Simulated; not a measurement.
# Sr2MoFeO6, r2SCAN: a self-consistent calculation at fixed positions

Program: an electronic-structure code (development build), plane waves with its own PAW datasets. The cell is strained, with displaced atoms. It was generated, and needn't be a real material.

## Input

Lengths are in Å, energies in eV and positions fractional. Keys for the starting density, mixing and convergence are left out.

```yaml
crystal:
  lattice:
    - [-0.12729, 5.548782, 0.076127]
    - [5.585851, -0.12729, 0.048731]
    - [2.694707, 2.656736, -3.964792]
  atoms:
    - { symbol: Sr, position: [0.751636, 0.23818, 0.496193] }
    - { symbol: Sr, position: [0.238336, 0.739784, 0.503075] }
    - { symbol: Mo, position: [0.507494, 0.508167, 0.005178] }
    - { symbol: Fe, position: [0.995357, 0.000694, 0.003096] }
    - { symbol: O, position: [0.22572, 0.230151, 0.533717] }
    - { symbol: O, position: [0.763975, 0.766527, 0.479403] }
    - { symbol: O, position: [0.24245, 0.258113, 0.000454] }
    - { symbol: O, position: [0.247932, 0.747346, 0.00383] }
    - { symbol: O, position: [0.739704, 0.746552, 0.01249] }
    - { symbol: O, position: [0.742678, 0.235289, 0.010656] }
kpoints:
  mp_grid: { grid: [4, 4, 5], shift: [0.0, 0.5, 0.5] }
magnetization:
  spin_polarized: false
scf:
  occupations: { method: fermi_dirac }
  lower_state_search: "off"
hamiltonian:
  pseudopotentials: { kind: paw }
  xc: r2scan
basis:
  ecutwfc: 500
```

## Result

- Free energy: -19983.5849 eV per cell, -1998.3585 eV per atom (its zero depends on the PAW datasets)
- Energy extrapolated to zero smearing: -19983.5539 eV per cell
- Valence electrons: 86
- k-points at the start of the run: 40
- Spin: not polarised

Electrons near each atom are the smooth valence density's integral over a sphere (radii in Å: Sr 1.40, Mo 1.40, Fe 1.40, O 0.95). The spheres may overlap, only waves up to 11 Å⁻¹ are summed, and the values aren't ionic charges.

| Atom | Electrons |
|---|---|
| Sr 1 | 8.00 |
| Sr 2 | 8.00 |
| Mo 3 | 13.10 |
| Fe 4 | 16.64 |
| O 5 | 5.71 |
| O 6 | 5.70 |
| O 7 | 5.72 |
| O 8 | 5.71 |
| O 9 | 5.79 |
| O 10 | 5.71 |

Long-wave Fourier components of the smooth valence density, as the integral over the cell of the density times exp(-iG·r), in electrons:

| h k l | d, Å | Re | Im |
|---|---|---|---|
| 0 1 0 | 4.626 | 4.53 | 0.45 |
| 1 0 0 | 4.626 | 4.79 | 0.86 |
| 0 1 1 | 4.548 | 3.68 | 0.43 |
| 1 0 1 | 4.508 | 3.89 | 0.86 |
| 1 -1 0 | 4.027 | 20.4 | 2.17 |
| 0 0 1 | 4.026 | 20.5 | -1.06 |
| 1 1 1 | 3.845 | 20.3 | -1.97 |
| 1 -1 -1 | 2.857 | 18.0 | 0.74 |
| 1 -1 1 | 2.837 | 18.0 | 0.70 |
| 1 1 0 | 2.826 | 18.0 | 0.44 |
| 0 2 1 | 2.790 | 17.5 | -0.18 |
| 2 0 1 | 2.771 | 17.4 | -0.44 |
| 1 1 2 | 2.737 | 17.2 | 0.21 |
| 1 0 -1 | 2.442 | 0.74 | 0.35 |

This state isn't known to be the ground state. Spin polarisation was switched off, and a magnetic state may lie much lower.
